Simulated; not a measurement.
# O4I2Cd2Bi2, a composed functional: a self-consistent calculation at fixed positions

Program: an electronic-structure code (development build), plane waves with its own PAW datasets. The cell is disordered. It was generated, and needn't be a real material.

## Input

Lengths are in Å, energies in eV and positions fractional. Keys for the starting density, mixing and convergence are left out.

```yaml
crystal:
  lattice:
    - [6.536198, 0.553681, -0.069381]
    - [-0.668809, 6.195033, -0.170153]
    - [0.017495, -0.652703, 5.906503]
  atoms:
    - { symbol: O, position: [0.328673, 0.109037, 0.734014] }
    - { symbol: O, position: [0.037966, 0.658808, 0.051529] }
    - { symbol: O, position: [0.394958, 0.396464, 0.517247] }
    - { symbol: O, position: [0.229801, 0.615427, 0.757337] }
    - { symbol: I, position: [0.427138, 0.423326, 0.071294] }
    - { symbol: I, position: [0.966814, 0.239962, 0.897824] }
    - { symbol: Cd, position: [0.63701, 0.881368, 0.022899] }
    - { symbol: Cd, position: [0.779766, 0.278526, 0.401651] }
    - { symbol: Bi, position: [0.216646, 0.025555, 0.286185] }
    - { symbol: Bi, position: [0.840819, 0.792976, 0.526962] }
kpoints:
  mp_grid: { grid: [3, 3, 3], shift: [0.5, 0.0, 0.0] }
magnetization:
  spin_polarized: false
scf:
  occupations: { method: cold, width: 0.016 }
  lower_state_search: "off"
hamiltonian:
  pseudopotentials: { kind: paw }
  xc: { exchange: pbe, correlation: none }
basis:
  ecutwfc: 420
```

## Result

- Free energy: -57978.6915 eV per cell, -5797.8691 eV per atom (its zero depends on the PAW datasets)
- Energy extrapolated to zero smearing: -57978.6911 eV per cell
- Valence electrons: 128
- k-points at the start of the run: 14
- Spin: not polarised

Electrons near each atom are the smooth valence density's integral over a sphere (radii in Å: O 0.95, I 1.40, Cd 1.40, Bi 1.40). The spheres may overlap, only waves up to 11 Å⁻¹ are summed, and the values aren't ionic charges.

| Atom | Electrons |
|---|---|
| O 1 | 5.30 |
| O 2 | 5.30 |
| O 3 | 5.25 |
| O 4 | 5.20 |
| I 5 | 14.89 |
| I 6 | 14.94 |
| Cd 7 | 18.53 |
| Cd 8 | 18.57 |
| Bi 9 | 12.53 |
| Bi 10 | 12.63 |

Long-wave Fourier components of the smooth valence density, as its integral over the cell times exp(-iG·r), in electrons:

| h k l | d, Å | Re | Im |
|---|---|---|---|
| 1 0 0 | 6.557 | 1.35 | 10.8 |
| 0 1 0 | 6.173 | 6.08 | -15.3 |
| 0 0 1 | 5.886 | 12.3 | -10.2 |
| 0 1 -1 | 4.585 | 4.56 | 9.97 |
| 1 -1 0 | 4.552 | 8.05 | 10.6 |
| 1 1 0 | 4.439 | 1.31 | 3.76 |
| 1 0 -1 | 4.425 | -15.3 | -15.3 |
| 1 0 1 | 4.337 | -4.93 | -0.76 |
| 0 1 1 | 3.995 | -3.71 | 3.20 |
| 1 -1 1 | 3.763 | -8.68 | 25.7 |
| 1 1 -1 | 3.752 | -10.2 | 10.6 |
| 1 -1 -1 | 3.458 | 15.4 | 25.1 |
| 1 1 1 | 3.367 | -16.5 | -8.29 |
| 2 0 0 | 3.279 | -11.9 | 13.5 |

This state isn't known to be the ground state.
